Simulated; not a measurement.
# Co2N4C2, a composed functional: a self-consistent calculation at fixed positions

Program: an electronic-structure code (development build), plane waves with its own PAW datasets. The cell is a slab in vacuum. It was generated, and needn't be a real material.

## Input

Lengths are in Å, energies in eV and positions fractional. Keys for the starting density, mixing and convergence are left out.

```yaml
crystal:
  lattice:
    - [9.279772, 0.0, 0.0]
    - [-0.02333, -3.328518, 0.0]
    - [0.0, 0.0, 18.84832103]
  atoms:
    - { symbol: Co, position: [0.503141, 0.243047, 0.49997975] }
    - { symbol: Co, position: [0.006897, 0.25107, 0.50079799] }
    - { symbol: "N", position: [0.382708, 0.745155, 0.45242165] }
    - { symbol: "N", position: [0.886767, 0.736918, 0.54682051] }
    - { symbol: "N", position: [0.116372, 0.751275, 0.45288121] }
    - { symbol: "N", position: [0.623394, 0.732366, 0.54903145] }
    - { symbol: C, position: [0.253692, 0.753176, 0.45096855] }
    - { symbol: C, position: [0.756883, 0.736097, 0.54648172] }
kpoints:
  mp_grid: { grid: [2, 5, 1], shift: [0.5, 0.0, 0.0] }
magnetization:
  spin_polarized: false
scf:
  occupations: { method: methfessel_paxton, width: 0.0691 }
  lower_state_search: "off"
hamiltonian:
  pseudopotentials: { kind: paw }
  xc: { exchange: b88, correlation: lda }
efield:
  axis: 3
  dipole_correction: true
basis:
  ecutwfc: 420
```

## Result

- Free energy: -12401.0466 eV per cell, -1550.1308 eV per atom (its zero depends on the PAW datasets)
- Energy extrapolated to zero smearing: -12401.0446 eV per cell
- Valence electrons: 62
- k-points at the start of the run: 5
- Spin: not polarised

Electrons near each atom are the smooth valence density's integral over a sphere (radii in Å: Co 1.39, N 1.02, C 1.06). The spheres may overlap, only waves up to 11 Å⁻¹ are summed, and the values aren't ionic charges.

| Atom | Electrons |
|---|---|
| Co 1 | 16.08 |
| Co 2 | 16.16 |
| N 3 | 5.33 |
| N 4 | 5.32 |
| N 5 | 5.17 |
| N 6 | 5.23 |
| C 7 | 5.17 |
| C 8 | 5.26 |

Long-wave Fourier components of the smooth valence density, as the integral over the cell of the density times exp(-iG·r), in electrons:

| h k l | d, Å | Re | Im |
|---|---|---|---|
| 0 0 1 | 18.848 | -60.1 | 0.06 |
| 0 0 2 | 9.424 | 54.7 | -0.12 |
| 1 0 0 | 9.280 | 0.30 | -0.31 |
| 1 0 1 | 8.325 | -6.27 | 0.46 |
| 1 0 -1 | 8.325 | 5.67 | 0.14 |
| 1 0 2 | 6.612 | 11.3 | -0.59 |
| 1 0 -2 | 6.612 | -10.7 | 0.03 |
| 0 0 3 | 6.283 | -46.8 | 0.19 |
| 1 0 3 | 5.202 | -14.6 | 0.71 |
| 1 0 -3 | 5.202 | 14.0 | -0.19 |
| 0 0 4 | 4.712 | 37.8 | -0.26 |
| 2 0 0 | 4.640 | 25.1 | -1.52 |
| 2 0 1 | 4.505 | -25.0 | 1.57 |
| 2 0 -1 | 4.505 | -25.2 | 1.45 |

This state isn't known to be the ground state. Spin polarisation was switched off, and a magnetic state may lie much lower.
